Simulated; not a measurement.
# Mo2Te4O6Co2Sr4Cl2, PBE: a self-consistent calculation at fixed positions

Program: an electronic-structure code (development build), plane waves with its own PAW datasets. The cell is a stack of two films. It was generated, and needn't be a real material.

## Input

Lengths are in Å, energies in eV and positions fractional. Keys for the starting density, mixing and convergence are left out.

```yaml
crystal:
  lattice:
    - [14.004325, -0.059711, 0.038338]
    - [0.015674, -3.641347, 0.087367]
    - [0.020971, -0.18206, 7.37764]
  atoms:
    - { symbol: Mo, position: [0.159733, 0.533059, 0.120609] }
    - { symbol: Mo, position: [0.673205, 0.053834, 0.27129] }
    - { symbol: Te, position: [0.540908, 0.546864, 0.126577] }
    - { symbol: Te, position: [0.044393, 0.040143, 0.252055] }
    - { symbol: Te, position: [0.797187, 0.551134, 0.149379] }
    - { symbol: Te, position: [0.300052, 0.017466, 0.267442] }
    - { symbol: O, position: [0.0157, 0.398179, 0.573341] }
    - { symbol: O, position: [0.874035, 0.861772, 0.85474] }
    - { symbol: Co, position: [0.141318, 0.329738, 0.571127] }
    - { symbol: Co, position: [0.735722, 0.872431, 0.842406] }
    - { symbol: Sr, position: [0.294665, 0.866545, 0.862822] }
    - { symbol: Sr, position: [0.593843, 0.343069, 0.56595] }
    - { symbol: Sr, position: [0.052449, 0.901911, 0.808902] }
    - { symbol: Sr, position: [0.858665, 0.394251, 0.568071] }
    - { symbol: Cl, position: [0.369678, 0.400637, 0.556] }
    - { symbol: Cl, position: [0.532139, 0.8786, 0.838522] }
    - { symbol: O, position: [0.173337, 0.848135, 0.58273] }
    - { symbol: O, position: [0.177409, 0.334205, 0.830693] }
    - { symbol: O, position: [0.724385, 0.371748, 0.807826] }
    - { symbol: O, position: [0.710192, 0.854798, 0.581358] }
kpoints:
  mp_grid: { grid: [2, 5, 3], shift: [0.5, 0.5, 0.5] }
magnetization:
  spin_polarized: false
scf:
  occupations: { method: fermi_dirac }
  lower_state_search: "off"
hamiltonian:
  pseudopotentials: { kind: paw }
  xc: pbe
basis:
  ecutwfc: 420
```

## Result

- Free energy: -67826.7269 eV per cell, -3391.3363 eV per atom (its zero depends on the PAW datasets)
- Energy extrapolated to zero smearing: -67826.4900 eV per cell
- Valence electrons: 216
- k-points at the start of the run: 15
- Spin: not polarised

Electrons near each atom are the smooth valence density's integral over a sphere (radii in Å: Mo 1.40, Te 1.40, O 0.95, Co 1.39, Sr 1.40, Cl 1.28). The spheres may overlap, only waves up to 11 Å⁻¹ are summed, and the values aren't ionic charges.

| Atom | Electrons |
|---|---|
| Mo 1 | 12.63 |
| Mo 2 | 12.62 |
| Te 3 | 14.15 |
| Te 4 | 14.18 |
| Te 5 | 14.17 |
| Te 6 | 14.04 |
| O 7 | 5.71 |
| O 8 | 5.53 |
| Co 9 | 17.63 |
| Co 10 | 17.40 |
| Sr 11 | 8.18 |
| Sr 12 | 8.27 |
| Sr 13 | 8.31 |
| Sr 14 | 8.17 |
| Cl 15 | 6.24 |
| Cl 16 | 6.36 |
| O 17 | 5.67 |
| O 18 | 5.67 |
| O 19 | 5.67 |
| O 20 | 5.62 |

Long-wave Fourier components of the smooth valence density, as its integral over the cell times exp(-iG·r), in electrons:

| h k l | d, Å | Re | Im |
|---|---|---|---|
| 1 0 0 | 14.004 | 15.9 | 5.54 |
| 0 0 1 | 7.371 | 2.26 | 0.61 |
| 2 0 0 | 7.002 | -35.4 | -43.6 |
| 1 0 1 | 6.537 | -17.6 | 21.2 |
| 1 0 -1 | 6.508 | -2.59 | 6.03 |
| 2 0 1 | 5.090 | -6.42 | -1.22 |
| 2 0 -1 | 5.063 | -7.40 | 14.9 |
| 3 0 0 | 4.668 | -8.44 | -21.1 |
| 3 0 1 | 3.953 | -2.02 | -9.33 |
| 3 0 -1 | 3.934 | -21.2 | 10.6 |
| 0 0 2 | 3.686 | -26.3 | -22.1 |
| 0 1 0 | 3.638 | 2.84 | -0.07 |
| 1 0 2 | 3.569 | -9.66 | -14.0 |
| 1 0 -2 | 3.560 | 8.69 | -2.27 |

This state isn't known to be the ground state.
